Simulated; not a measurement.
# Pd2H8Rb4, PBE: a self-consistent calculation at fixed positions

Program: an electronic-structure code (development build), plane waves with its own PAW datasets. The cell is strained, with displaced atoms. It was generated, and needn't be a real material.

## Input

Lengths are in Å, energies in eV and positions fractional. Keys for the starting density, mixing and convergence are left out.

```yaml
crystal:
  lattice:
    - [5.841363, 0.010059, -0.010167]
    - [0.010059, 5.858594, 0.02137]
    - [-0.014822, 0.031154, 8.530039]
  atoms:
    - { symbol: Pd, position: [0.015462, 0.045079, 0.99098] }
    - { symbol: Pd, position: [0.490803, 0.508454, 0.513847] }
    - { symbol: H, position: [0.179934, 0.235379, 0.015094] }
    - { symbol: H, position: [0.351519, 0.731334, 0.500345] }
    - { symbol: H, position: [0.809951, 0.787861, 0.006338] }
    - { symbol: H, position: [0.700219, 0.26792, 0.50101] }
    - { symbol: H, position: [0.995355, 0.95991, 0.19989] }
    - { symbol: H, position: [0.490163, 0.491663, 0.67756] }
    - { symbol: H, position: [0.469323, 0.512276, 0.328183] }
    - { symbol: H, position: [0.993457, 0.007144, 0.790509] }
    - { symbol: Rb, position: [0.011887, 0.499204, 0.248041] }
    - { symbol: Rb, position: [0.981766, 0.487095, 0.745517] }
    - { symbol: Rb, position: [0.514179, 0.964834, 0.246708] }
    - { symbol: Rb, position: [0.512607, 0.977825, 0.735773] }
kpoints:
  mp_grid: { grid: [3, 3, 2], shift: [0.5, 0.0, 0.5] }
magnetization:
  spin_polarized: false
scf:
  occupations: { method: fermi_dirac }
  lower_state_search: "off"
hamiltonian:
  pseudopotentials: { kind: paw }
  xc: pbe
basis:
  ecutwfc: 420
```

## Result

- Free energy: -27144.0588 eV per cell, -1938.8613 eV per atom (its zero depends on the PAW datasets)
- Energy extrapolated to zero smearing: -27144.0588 eV per cell
- Valence electrons: 80
- k-points at the start of the run: 9
- Spin: not polarised

Electrons near each atom are the smooth valence density's integral over a sphere (radii in Å: Pd 1.40, H 0.66, Rb 1.40). The spheres may overlap, only waves up to 11 Å⁻¹ are summed, and the values aren't ionic charges.

| Atom | Electrons |
|---|---|
| Pd 1 | 17.51 |
| Pd 2 | 17.92 |
| H 3 | 0.77 |
| H 4 | 0.74 |
| H 5 | 0.60 |
| H 6 | 0.62 |
| H 7 | 0.61 |
| H 8 | 0.87 |
| H 9 | 0.72 |
| H 10 | 0.65 |
| Rb 11 | 7.46 |
| Rb 12 | 7.47 |
| Rb 13 | 7.46 |
| Rb 14 | 7.47 |

Long-wave Fourier components of the smooth valence density, as its integral over the cell times exp(-iG·r), in electrons:

| h k l | d, Å | Re | Im |
|---|---|---|---|
| 0 0 1 | 8.530 | -1.01 | 2.35 |
| 0 1 0 | 5.859 | -0.77 | -1.55 |
| 1 0 0 | 5.841 | -0.17 | -0.99 |
| 0 1 1 | 4.846 | 32.6 | -5.39 |
| 1 0 -1 | 4.827 | 34.5 | -0.12 |
| 0 1 -1 | 4.813 | 29.6 | -4.60 |
| 1 0 1 | 4.812 | 32.2 | -1.18 |
| 0 0 2 | 4.265 | 5.92 | -2.92 |
| 1 1 0 | 4.144 | 8.24 | -6.85 |
| 1 -1 0 | 4.129 | 9.26 | 8.03 |
| 1 1 1 | 3.731 | -2.42 | -2.67 |
| 1 -1 -1 | 3.728 | 2.41 | -1.05 |
| 1 1 -1 | 3.723 | -5.43 | -6.82 |
| 1 -1 1 | 3.706 | 3.89 | 2.42 |

This state isn't known to be the ground state.
